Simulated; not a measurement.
# Ca2H2O6, PBE: a self-consistent calculation at fixed positions

Program: an electronic-structure code (development build), plane waves with its own PAW datasets. The cell is a known structure type with other elements put in, then strained and with its atoms displaced. It was generated, and needn't be a real material.

## Input

Lengths are in Å, energies in eV and positions fractional. Keys for the starting density, mixing and convergence are left out.

```yaml
crystal:
  lattice:
    - [2.492071, 4.420002, -0.103828]
    - [-2.515665, 4.433625, -0.122049]
    - [0.028892, -3.1017, 6.065518]
  atoms:
    - { symbol: Ca, position: [0.964967, 0.035658, 0.014516] }
    - { symbol: Ca, position: [0.508923, 0.512223, 0.501674] }
    - { symbol: H, position: [0.237944, 0.268803, 0.747552] }
    - { symbol: H, position: [0.735862, 0.759817, 0.253194] }
    - { symbol: O, position: [0.496505, 0.984077, 0.744494] }
    - { symbol: O, position: [0.228516, 0.505245, 0.738332] }
    - { symbol: O, position: [0.989808, 0.227799, 0.745302] }
    - { symbol: O, position: [0.475446, 0.019909, 0.26097] }
    - { symbol: O, position: [0.761478, 0.459191, 0.251652] }
    - { symbol: O, position: [0.013226, 0.738162, 0.25278] }
kpoints:
  mp_grid: { grid: [4, 4, 3], shift: [0.5, 0.0, 0.5] }
magnetization:
  spin_polarized: false
scf:
  occupations: { method: fermi_dirac }
  lower_state_search: "off"
hamiltonian:
  pseudopotentials: { kind: paw }
  xc: pbe
basis:
  ecutwfc: 420
```

## Result

- Free energy: -7060.6024 eV per cell, -706.0602 eV per atom (its zero depends on the PAW datasets)
- Energy extrapolated to zero smearing: -7060.3197 eV per cell
- Valence electrons: 58
- k-points at the start of the run: 24
- Spin: not polarised

Electrons near each atom are the smooth valence density's integral over a sphere (radii in Å: Ca 1.40, H 0.66, O 0.95). The spheres may overlap, only waves up to 11 Å⁻¹ are summed, and the values aren't ionic charges.

| Atom | Electrons |
|---|---|
| Ca 1 | 8.55 |
| Ca 2 | 8.50 |
| H 3 | 0.77 |
| H 4 | 0.65 |
| O 5 | 5.42 |
| O 6 | 5.43 |
| O 7 | 5.38 |
| O 8 | 5.43 |
| O 9 | 5.44 |
| O 10 | 5.39 |

Long-wave Fourier components of the smooth valence density, as its integral over the cell times exp(-iG·r), in electrons:

| h k l | d, Å | Re | Im |
|---|---|---|---|
| 0 0 1 | 5.984 | -1.39 | -0.73 |
| 1 1 -1 | 4.346 | 0.19 | 1.70 |
| 0 1 0 | 4.214 | 0.25 | -2.26 |
| 1 0 0 | 4.208 | 0.92 | 0.95 |
| 0 1 -1 | 3.976 | 4.76 | -2.12 |
| 1 0 -1 | 3.942 | 3.57 | 1.77 |
| 1 1 0 | 3.890 | 3.62 | -1.51 |
| 1 1 -2 | 3.233 | 20.3 | 1.28 |
| 1 0 1 | 3.094 | 20.4 | 0.99 |
| 0 1 1 | 3.083 | 18.6 | -1.44 |
| 0 0 2 | 2.992 | -15.7 | -1.48 |
| 0 1 -2 | 2.817 | -0.01 | 0.30 |
| 1 0 -2 | 2.795 | -0.71 | 3.44 |
| 1 1 1 | 2.721 | 0.76 | -0.31 |

This state isn't known to be the ground state.
